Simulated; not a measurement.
# Tm2Si6, PBE +U: a self-consistent calculation at fixed positions

Program: an electronic-structure code (development build), plane waves with its own PAW datasets. The cell is a known structure type with other elements put in, at an estimated volume. It was generated, and needn't be a real material.

## Input

Lengths are in Å, energies in eV and positions fractional. Keys for the starting density, mixing and convergence are left out.

```yaml
crystal:
  lattice:
    - [4.01233493, 4.01233493, 0.0]
    - [4.01233493, -4.01233493, 0.0]
    - [0.0, 0.0, 4.01233493]
  atoms:
    - { symbol: Tm, position: [0.0, 0.0, 0.0], spin: 2.0 }
    - { symbol: Tm, position: [0.5, 0.5, 0.0], spin: 2.0 }
    - { symbol: Si, position: [0.25, 0.75, 0.5], spin: 0.0 }
    - { symbol: Si, position: [0.75, 0.25, 0.5], spin: 0.0 }
    - { symbol: Si, position: [0.25, 0.25, 0.5], spin: 0.0 }
    - { symbol: Si, position: [0.75, 0.75, 0.5], spin: 0.0 }
    - { symbol: Si, position: [0.0, 0.5, 0.0], spin: 0.0 }
    - { symbol: Si, position: [0.5, 0.0, 0.0], spin: 0.0 }
kpoints:
  mp_grid: { grid: [3, 3, 5], shift: [0.5, 0.5, 0.0] }
magnetization:
  spin_polarized: true
scf:
  occupations: { method: fermi_dirac }
hamiltonian:
  pseudopotentials: { kind: paw }
  xc: pbe
  hubbard:
    projectors: all-electron-ortho-atomic
    sites: [{ species: Tm, l: f, u_eff: 3.23 }]
basis:
  ecutwfc: 420
```

## Result

- Free energy: -29638.0243 eV per cell, -3704.7530 eV per atom (its zero depends on the PAW datasets)
- Energy extrapolated to zero smearing: -29637.9485 eV per cell
- Valence electrons: 70
- k-points at the start of the run: 23 (the crystal's symmetry wasn't imposed)
- Spin: collinear
- Total spin moment of the cell: about 2.3 μB

Electrons near each atom are the smooth valence density's integral over a sphere (radii in Å: Tm 1.40, Si 1.40). The spheres may overlap, only waves up to 11 Å⁻¹ are summed, and the values aren't ionic charges. The spin moments are the program's own, from other spheres that don't overlap.

| Atom | Electrons | Spin moment, μB |
|---|---|---|
| Tm 1 | 21.26 | 1.15 |
| Tm 2 | 21.26 | 1.15 |
| Si 3 | 3.30 | 0.00 |
| Si 4 | 3.30 | 0.00 |
| Si 5 | 3.30 | 0.00 |
| Si 6 | 3.30 | 0.00 |
| Si 7 | 3.30 | 0.00 |
| Si 8 | 3.30 | 0.00 |

Long-wave Fourier components of the smooth valence density, as its integral over the cell times exp(-iG·r), in electrons:

| h k l | d, Å | Re | Im |
|---|---|---|---|
| 0 0 1 | 4.012 | 32.6 | 0.00 |
| 1 1 0 | 4.012 | 32.6 | 0.00 |
| 1 -1 0 | 4.012 | 32.6 | 0.00 |
| 0 2 0 | 2.837 | 28.7 | 0.00 |
| 1 1 1 | 2.837 | 28.7 | 0.00 |
| 1 1 -1 | 2.837 | 28.7 | 0.00 |
| 1 -1 1 | 2.837 | 28.7 | 0.00 |
| 1 -1 -1 | 2.837 | 28.7 | 0.00 |
| 2 0 0 | 2.837 | 28.7 | 0.00 |
| 0 2 1 | 2.317 | 28.2 | 0.00 |
| 0 2 -1 | 2.317 | 28.2 | 0.00 |
| 2 0 1 | 2.317 | 28.2 | 0.00 |
| 2 0 -1 | 2.317 | 28.2 | 0.00 |
| 0 0 2 | 2.006 | 23.2 | 0.00 |

This state isn't known to be the ground state. An open f shell has many self-consistent states, and a run often ends in a higher one.
